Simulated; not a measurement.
# Ba2Sb2Li2, a composed functional: a self-consistent calculation at fixed positions

Program: an electronic-structure code (development build), plane waves with its own PAW datasets. The cell is disordered. It was generated, and needn't be a real material.

## Input

Lengths are in Å, energies in eV and positions fractional. Keys for the starting density, mixing and convergence are left out.

```yaml
crystal:
  lattice:
    - [6.127322, 1.306364, 0.628152]
    - [-0.223655, 6.120645, -0.532677]
    - [0.458419, 0.3909, 5.358008]
  atoms:
    - { symbol: Ba, position: [0.041469, 0.973106, 0.929178] }
    - { symbol: Ba, position: [0.0061, 0.433155, 0.44619] }
    - { symbol: Sb, position: [0.35092, 0.396781, 0.868069] }
    - { symbol: Sb, position: [0.62688, 0.902006, 0.597299] }
    - { symbol: Li, position: [0.689045, 0.616857, 0.006146] }
    - { symbol: Li, position: [0.551183, 0.28618, 0.314951] }
kpoints:
  mp_grid: { grid: [3, 3, 4], shift: [0.0, 0.0, 0.0] }
magnetization:
  spin_polarized: false
scf:
  occupations: { method: fermi_dirac }
  lower_state_search: "off"
hamiltonian:
  pseudopotentials: { kind: paw }
  xc: { exchange: rpw86, correlation: pbe }
basis:
  ecutwfc: 420
```

## Result

- Free energy: -25495.4921 eV per cell, -4249.2487 eV per atom (its zero depends on the PAW datasets)
- Energy extrapolated to zero smearing: -25495.4408 eV per cell
- Valence electrons: 56
- k-points at the start of the run: 19
- Spin: not polarised

Electrons near each atom are the smooth valence density's integral over a sphere (radii in Å: Ba 1.40, Sb 1.40, Li 1.40). The spheres may overlap, only waves up to 11 Å⁻¹ are summed, and the values aren't ionic charges.

| Atom | Electrons |
|---|---|
| Ba 1 | 7.36 |
| Ba 2 | 7.39 |
| Sb 3 | 13.13 |
| Sb 4 | 13.09 |
| Li 5 | 2.55 |
| Li 6 | 2.56 |

Long-wave Fourier components of the smooth valence density, as the integral over the cell of the density times exp(-iG·r), in electrons:

| h k l | d, Å | Re | Im |
|---|---|---|---|
| 1 0 0 | 6.084 | -5.83 | -0.16 |
| 0 1 0 | 6.058 | -1.72 | -2.83 |
| 0 0 1 | 5.279 | -0.56 | 14.7 |
| 1 1 0 | 4.710 | -11.2 | 11.1 |
| 1 0 1 | 4.459 | 5.10 | -19.8 |
| 0 1 -1 | 4.084 | -3.87 | -7.74 |
| 1 -1 0 | 3.970 | 10.5 | 11.1 |
| 0 1 1 | 3.884 | -7.35 | -1.85 |
| 1 1 1 | 3.739 | 7.96 | 0.69 |
| 1 0 -1 | 3.639 | -1.52 | -4.65 |
| 1 -1 1 | 3.460 | 8.55 | -0.43 |
| 1 1 -1 | 3.326 | 20.7 | 7.12 |
| 2 0 0 | 3.042 | 3.67 | -4.62 |
| 0 2 0 | 3.029 | 9.52 | 19.8 |

This state isn't known to be the ground state.
